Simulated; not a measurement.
# Pd2Cl4Br, PBE: a self-consistent calculation at fixed positions

Program: an electronic-structure code (development build), plane waves with its own PAW datasets. The cell is a crystal's, with a point defect. It was generated, and needn't be a real material.

## Input

Lengths are in Å, energies in eV and positions fractional. Keys for the starting density, mixing and convergence are left out.

```yaml
crystal:
  lattice:
    - [3.952181, 0.048953, 0.000624]
    - [0.042915, 3.541888, -0.027389]
    - [0.0018, -0.090205, 12.232811]
  atoms:
    - { symbol: Pd, position: [0.958293, 0.593756, 0.998929] }
    - { symbol: Pd, position: [0.46577, 0.003242, 0.50027] }
    - { symbol: Cl, position: [0.160542, 0.001055, 0.144561] }
    - { symbol: Cl, position: [0.35309, 0.49764, 0.628797] }
    - { symbol: Cl, position: [0.684842, 0.546065, 0.364839] }
    - { symbol: Cl, position: [0.802488, 0.99738, 0.871115] }
    - { symbol: Br, position: [0.77654, 0.130563, 0.66482] }
kpoints:
  mp_grid: { grid: [5, 5, 2], shift: [0.5, 0.0, 0.5] }
magnetization:
  spin_polarized: false
scf:
  occupations: { method: fermi_dirac }
  lower_state_search: "off"
hamiltonian:
  pseudopotentials: { kind: paw }
  xc: pbe
basis:
  ecutwfc: 420
```

## Result

- Free energy: -21044.6671 eV per cell, -3006.3810 eV per atom (its zero depends on the PAW datasets)
- Energy extrapolated to zero smearing: -21044.5880 eV per cell
- Valence electrons: 71
- k-points at the start of the run: 25
- Spin: not polarised

Electrons near each atom are the smooth valence density's integral over a sphere (radii in Å: Pd 1.40, Cl 1.28, Br 1.40). The spheres may overlap, only waves up to 11 Å⁻¹ are summed, and the values aren't ionic charges.

| Atom | Electrons |
|---|---|
| Pd 1 | 17.08 |
| Pd 2 | 17.24 |
| Cl 3 | 6.08 |
| Cl 4 | 6.43 |
| Cl 5 | 6.11 |
| Cl 6 | 6.26 |
| Br 7 | 6.36 |

Long-wave Fourier components of the smooth valence density, as its integral over the cell times exp(-iG·r), in electrons:

| h k l | d, Å | Re | Im |
|---|---|---|---|
| 0 0 1 | 12.232 | -3.63 | 5.09 |
| 0 0 2 | 6.116 | 26.5 | -4.51 |
| 0 0 3 | 4.077 | 3.68 | 2.15 |
| 1 0 0 | 3.951 | -0.16 | 5.75 |
| 1 0 1 | 3.761 | 27.4 | 3.80 |
| 1 0 -1 | 3.759 | 34.7 | 5.39 |
| 0 1 0 | 3.541 | 4.87 | 5.62 |
| 0 1 -1 | 3.415 | -16.6 | 6.18 |
| 0 1 1 | 3.388 | -10.8 | 9.58 |
| 1 0 2 | 3.320 | -11.4 | -0.85 |
| 1 0 -2 | 3.318 | 10.1 | -0.48 |
| 0 1 -2 | 3.085 | 3.75 | 9.05 |
| 0 0 4 | 3.058 | 8.31 | 3.38 |
| 0 1 2 | 3.044 | -2.40 | 5.42 |

This state isn't known to be the ground state.
